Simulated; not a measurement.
# Ba2BiLiO6Ta2In4, a composed functional: a self-consistent calculation at fixed positions

Program: an electronic-structure code (development build), plane waves with its own PAW datasets. The cell is a stack of two films. It was generated, and needn't be a real material.

## Input

Lengths are in Å, energies in eV and positions fractional. Keys for the starting density, mixing and convergence are left out.

```yaml
crystal:
  lattice:
    - [5.898077, 0.099085, -0.004662]
    - [3.034848, 5.030112, -0.101336]
    - [-0.00835, -0.20476, 10.464431]
  atoms:
    - { symbol: Ba, position: [0.210486, 0.602206, 0.179255] }
    - { symbol: Ba, position: [0.886354, 0.279924, 0.410653] }
    - { symbol: Bi, position: [0.901765, 0.250549, 0.048084] }
    - { symbol: Li, position: [0.54969, 0.916827, 0.299101] }
    - { symbol: O, position: [0.717079, 0.595155, 0.171422] }
    - { symbol: O, position: [0.230538, 0.106036, 0.168912] }
    - { symbol: O, position: [0.390551, 0.265908, 0.417015] }
    - { symbol: O, position: [0.897341, 0.738279, 0.41598] }
    - { symbol: O, position: [0.377665, 0.759417, 0.424062] }
    - { symbol: O, position: [0.742294, 0.082708, 0.169497] }
    - { symbol: Ta, position: [0.880723, 0.180636, 0.761747] }
    - { symbol: Ta, position: [0.219643, 0.513361, 0.877007] }
    - { symbol: In, position: [0.370055, 0.712377, 0.606072] }
    - { symbol: In, position: [0.866925, 0.715281, 0.606519] }
    - { symbol: In, position: [0.561858, 0.8757, 0.814795] }
    - { symbol: In, position: [0.384696, 0.196208, 0.599593] }
kpoints:
  mp_grid: { grid: [4, 4, 2], shift: [0.0, 0.5, 0.5] }
magnetization:
  spin_polarized: false
scf:
  occupations: { method: fermi_dirac, width: 0.0822 }
  lower_state_search: "off"
hamiltonian:
  pseudopotentials: { kind: paw }
  xc: { exchange: b88, correlation: lda }
basis:
  ecutwfc: 420
```

## Result

- Free energy: -71072.6323 eV per cell, -4442.0395 eV per atom (its zero depends on the PAW datasets)
- Energy extrapolated to zero smearing: -71072.4807 eV per cell
- Valence electrons: 152
- k-points at the start of the run: 16
- Spin: not polarised

Electrons near each atom are the smooth valence density's integral over a sphere (radii in Å: Ba 1.40, Bi 1.40, Li 1.40, O 0.95, Ta 1.40, In 1.40). The spheres may overlap, only waves up to 11 Å⁻¹ are summed, and the values aren't ionic charges.

| Atom | Electrons |
|---|---|
| Ba 1 | 7.38 |
| Ba 2 | 7.41 |
| Bi 3 | 13.00 |
| Li 4 | 3.13 |
| O 5 | 5.59 |
| O 6 | 5.59 |
| O 7 | 5.60 |
| O 8 | 5.59 |
| O 9 | 5.65 |
| O 10 | 5.58 |
| Ta 11 | 10.84 |
| Ta 12 | 10.81 |
| In 13 | 11.83 |
| In 14 | 11.81 |
| In 15 | 11.55 |
| In 16 | 11.80 |

Long-wave Fourier components of the smooth valence density, as its integral over the cell times exp(-iG·r), in electrons:

| h k l | d, Å | Re | Im |
|---|---|---|---|
| 0 0 1 | 10.458 | -13.0 | 10.2 |
| 0 0 2 | 5.229 | -2.95 | -15.5 |
| 1 1 0 | 5.149 | -6.14 | -2.77 |
| 1 0 0 | 4.998 | 0.46 | 1.15 |
| 0 1 0 | 4.976 | 0.28 | -0.62 |
| 1 1 -1 | 4.659 | 14.9 | -1.53 |
| 1 1 1 | 4.582 | 4.72 | -11.9 |
| 0 1 -1 | 4.563 | 5.55 | -18.0 |
| 1 0 1 | 4.544 | 15.8 | 0.12 |
| 1 0 -1 | 4.476 | 10.4 | 13.5 |
| 0 1 1 | 4.426 | -8.47 | -12.9 |
| 1 1 -2 | 3.708 | 7.60 | 2.78 |
| 0 1 -2 | 3.678 | -8.19 | -1.07 |
| 1 0 2 | 3.648 | 7.51 | -8.76 |

This state isn't known to be the ground state.
